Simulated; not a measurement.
# N4W3, r2SCAN: a self-consistent calculation at fixed positions

Program: an electronic-structure code (development build), plane waves with its own PAW datasets. The cell is strained, with displaced atoms. It was generated, and needn't be a real material.

## Input

Lengths are in Å, energies in eV and positions fractional. Keys for the starting density, mixing and convergence are left out.

```yaml
crystal:
  lattice:
    - [4.143673, -0.003866, 0.007686]
    - [-0.003866, 4.133304, 0.004759]
    - [0.007686, 0.004759, 4.147279]
  atoms:
    - { symbol: "N", position: [0.503629, 0.494394, 0.512321] }
    - { symbol: "N", position: [0.503337, 0.000993, 0.992763] }
    - { symbol: "N", position: [0.006834, 0.510239, 0.010154] }
    - { symbol: "N", position: [0.999667, 0.997135, 0.504732] }
    - { symbol: W, position: [0.513456, 0.491644, 0.010293] }
    - { symbol: W, position: [0.017729, 0.509752, 0.503434] }
    - { symbol: W, position: [0.512126, 0.003401, 0.505009] }
kpoints:
  mp_grid: { grid: [4, 4, 4], shift: [0.0, 0.0, 0.0] }
magnetization:
  spin_polarized: false
scf:
  occupations: { method: gaussian, width: 0.0165 }
  lower_state_search: "off"
hamiltonian:
  pseudopotentials: { kind: paw }
  xc: r2scan
basis:
  ecutwfc: 500
```

## Result

- Free energy: -32731.4576 eV per cell, -4675.9225 eV per atom (its zero depends on the PAW datasets)
- Energy extrapolated to zero smearing: -32731.4571 eV per cell
- Valence electrons: 62
- k-points at the start of the run: 36
- Spin: not polarised

Electrons near each atom are the smooth valence density's integral over a sphere (radii in Å: N 1.02, W 1.40). The spheres may overlap, only waves up to 11 Å⁻¹ are summed, and the values aren't ionic charges.

| Atom | Electrons |
|---|---|
| N 1 | 5.47 |
| N 2 | 5.14 |
| N 3 | 5.13 |
| N 4 | 5.14 |
| W 5 | 13.20 |
| W 6 | 13.22 |
| W 7 | 13.23 |

Long-wave Fourier components of the smooth valence density, as its integral over the cell times exp(-iG·r), in electrons:

| h k l | d, Å | Re | Im |
|---|---|---|---|
| 0 0 1 | 4.147 | -9.53 | 0.23 |
| 1 0 0 | 4.144 | -9.53 | 0.48 |
| 0 1 0 | 4.133 | -9.45 | 0.04 |
| 1 0 1 | 2.937 | -7.03 | 0.57 |
| 0 1 1 | 2.931 | -7.07 | 0.34 |
| 1 -1 0 | 2.929 | -7.14 | -0.51 |
| 1 0 -1 | 2.926 | -7.04 | 0.85 |
| 0 1 -1 | 2.924 | -7.04 | -1.18 |
| 1 1 0 | 2.924 | -6.90 | 2.30 |
| 1 1 1 | 2.394 | 5.22 | -1.70 |
| 1 -1 1 | 2.394 | 5.23 | -1.43 |
| 1 -1 -1 | 2.391 | 5.33 | -0.84 |
| 1 1 -1 | 2.385 | 5.24 | -1.10 |
| 0 0 2 | 2.074 | 21.5 | -1.55 |

This state isn't known to be the ground state.
